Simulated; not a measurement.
# Se4ReZr, r2SCAN +U with spin-orbit coupling: a self-consistent calculation at fixed positions

Program: an electronic-structure code (development build), plane waves with its own PAW datasets. The cell is a known structure type with other elements put in, at an estimated volume. It was generated, and needn't be a real material.

## Input

Lengths are in Å, energies in eV and positions fractional. Keys for the starting density, mixing and convergence are left out.

```yaml
crystal:
  lattice:
    - [6.102014, 0.0, 0.0]
    - [0.0, 3.670212, 0.0]
    - [0.0, 0.0, 6.202047]
  atoms:
    - { symbol: Se, position: [0.25, 0.0, 0.33] }
    - { symbol: Se, position: [0.75, 0.0, 0.67] }
    - { symbol: Re, position: [0.0, 0.0, 0.0], spin: 2, spin_axis: [0.0, 0.0, 1.0] }
    - { symbol: Se, position: [0.25, 0.5, 0.83] }
    - { symbol: Se, position: [0.75, 0.5, 0.17] }
    - { symbol: Zr, position: [0.0, 0.5, 0.5] }
kpoints:
  mp_grid: { grid: [3, 5, 3], shift: [0.0, 0.0, 0.5] }
magnetization:
  noncollinear: true
  spin_orbit: true
scf:
  occupations: { method: cold, width: 0.1281 }
hamiltonian:
  pseudopotentials: { kind: paw_fr }
  xc: r2scan
  hubbard:
    projectors: all-electron-ortho-atomic
    sites: [{ species: Re, l: d, u: 1.81, j: 0.62 }]
basis:
  ecutwfc: 500
```

## Result

- Free energy: -36949.2966 eV per cell, -6158.2161 eV per atom (its zero depends on the PAW datasets)
- Energy extrapolated to zero smearing: -36949.2966 eV per cell
- Valence electrons: 91
- k-points at the start of the run: 15
- Spin: spinor wavefunctions
- Total spin moment of the cell: about (0.0, 0.0, 2.9) μB

Electrons near each atom are the smooth valence density's integral over a sphere (radii in Å: Se 1.40, Re 1.40, Zr 1.40). The spheres may overlap, only waves up to 11 Å⁻¹ are summed, and the values aren't ionic charges. The spin moments are the program's own, under a smooth weight round each atom that overlaps its neighbours', so an atom can show some of a neighbour's spin and they needn't add up to the total.

| Atom | Electrons | Spin moment (x, y, z), μB |
|---|---|---|
| Se 1 | 15.24 | 0.00, 0.00, 0.07 |
| Se 2 | 15.24 | 0.00, 0.00, 0.07 |
| Re 3 | 13.44 | 0.00, 0.00, 1.68 |
| Se 4 | 15.19 | 0.00, 0.00, 0.10 |
| Se 5 | 15.19 | 0.00, 0.00, 0.10 |
| Zr 6 | 10.17 | 0.00, 0.00, 0.05 |

Eigenvalues of the Hubbard occupation matrices (spin and orbital together):

- Re 3 5d: 0.16 0.21 0.22 0.49 0.49 0.52 0.55 0.96 0.97 0.98

Long-wave Fourier components of the smooth valence density, as its integral over the cell times exp(-iG·r), in electrons:

| h k l | d, Å | Re | Im |
|---|---|---|---|
| 0 0 1 | 6.202 | 2.94 | 0.00 |
| 1 0 0 | 6.102 | 22.4 | 0.00 |
| 1 0 1 | 4.350 | 2.66 | 0.00 |
| 1 0 -1 | 4.350 | 2.78 | 0.00 |
| 0 1 0 | 3.670 | 2.57 | 0.00 |
| 0 1 1 | 3.159 | -6.93 | 0.00 |
| 0 1 -1 | 3.159 | -6.93 | 0.00 |
| 1 1 0 | 3.145 | 2.43 | 0.00 |
| 1 -1 0 | 3.145 | 2.43 | 0.00 |
| 0 0 2 | 3.101 | -9.34 | 0.00 |
| 2 0 0 | 3.051 | -29.8 | 0.00 |
| 1 1 1 | 2.805 | -23.7 | 0.00 |
| 1 1 -1 | 2.805 | 49.5 | 0.00 |
| 1 -1 1 | 2.805 | -23.7 | 0.00 |

This state isn't known to be the ground state.
